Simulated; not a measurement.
# Tl5I2O2, PBE with spin-orbit coupling: a self-consistent calculation at fixed positions

Program: an electronic-structure code (development build), plane waves with its own PAW datasets. The cell is a crystal's, with a point defect. It was generated, and needn't be a real material.

## Input

Lengths are in Å, energies in eV and positions fractional. Keys for the starting density, mixing and convergence are left out.

```yaml
crystal:
  lattice:
    - [3.611941, 6.116277, 0.013088]
    - [-3.603901, 6.111635, -0.037957]
    - [0.045425, -0.012778, 6.426715]
  atoms:
    - { symbol: Tl, position: [0.158554, 0.134944, 0.28545] }
    - { symbol: Tl, position: [0.690182, 0.151532, 0.2393] }
    - { symbol: Tl, position: [0.851205, 0.845282, 0.793129] }
    - { symbol: Tl, position: [0.144291, 0.72026, 0.260744] }
    - { symbol: Tl, position: [0.339113, 0.833431, 0.734561] }
    - { symbol: I, position: [0.638489, 0.711185, 0.236247] }
    - { symbol: I, position: [0.366567, 0.304007, 0.742344] }
    - { symbol: O, position: [0.034779, 0.974945, 0.013313] }
    - { symbol: O, position: [0.012144, 0.004462, 0.492184] }
kpoints:
  mp_grid: { grid: [3, 3, 3], shift: [0.5, 0.0, 0.5] }
magnetization:
  noncollinear: true
  spin_orbit: true
scf:
  occupations: { method: cold, width: 0.033 }
hamiltonian:
  pseudopotentials: { kind: paw_fr }
  xc: pbe
total_charge: -2
basis:
  ecutwfc: 420
```

## Result

- Free energy: -73551.2718 eV per cell, -8172.3635 eV per atom (its zero depends on the PAW datasets)
- Energy extrapolated to zero smearing: -73551.2716 eV per cell
- Valence electrons: 113
- k-points at the start of the run: 14
- Spin: spinor wavefunctions, with every site's spin moment under 0.01 μB

Electrons near each atom are the smooth valence density's integral over a sphere (radii in Å: Tl 1.40, I 1.40, O 0.95). The spheres may overlap, only waves up to 11 Å⁻¹ are summed, and the values aren't ionic charges.

| Atom | Electrons |
|---|---|
| Tl 1 | 11.42 |
| Tl 2 | 11.29 |
| Tl 3 | 11.29 |
| Tl 4 | 11.43 |
| Tl 5 | 11.26 |
| I 6 | 15.16 |
| I 7 | 15.15 |
| O 8 | 5.57 |
| O 9 | 5.59 |

Long-wave Fourier components of the smooth valence density, as its integral over the cell times exp(-iG·r), in electrons:

| h k l | d, Å | Re | Im |
|---|---|---|---|
| 0 0 1 | 6.426 | 0.00 | -12.0 |
| 1 0 0 | 6.218 | 1.10 | -9.59 |
| 0 1 0 | 6.210 | 25.9 | 13.2 |
| 1 1 0 | 6.114 | 7.17 | 7.67 |
| 0 1 -1 | 4.498 | -4.09 | 6.15 |
| 1 0 1 | 4.491 | 13.6 | -1.76 |
| 1 0 -1 | 4.446 | -14.0 | 14.2 |
| 1 1 -1 | 4.438 | 15.1 | 10.7 |
| 0 1 1 | 4.434 | 4.02 | 2.62 |
| 1 1 1 | 4.421 | -17.4 | -2.76 |
| 1 -1 0 | 3.608 | 23.8 | -4.22 |
| 2 1 0 | 3.551 | 9.02 | -2.27 |
| 1 2 0 | 3.547 | 26.0 | -0.06 |
| 0 0 2 | 3.213 | -47.0 | 2.33 |

This state isn't known to be the ground state.
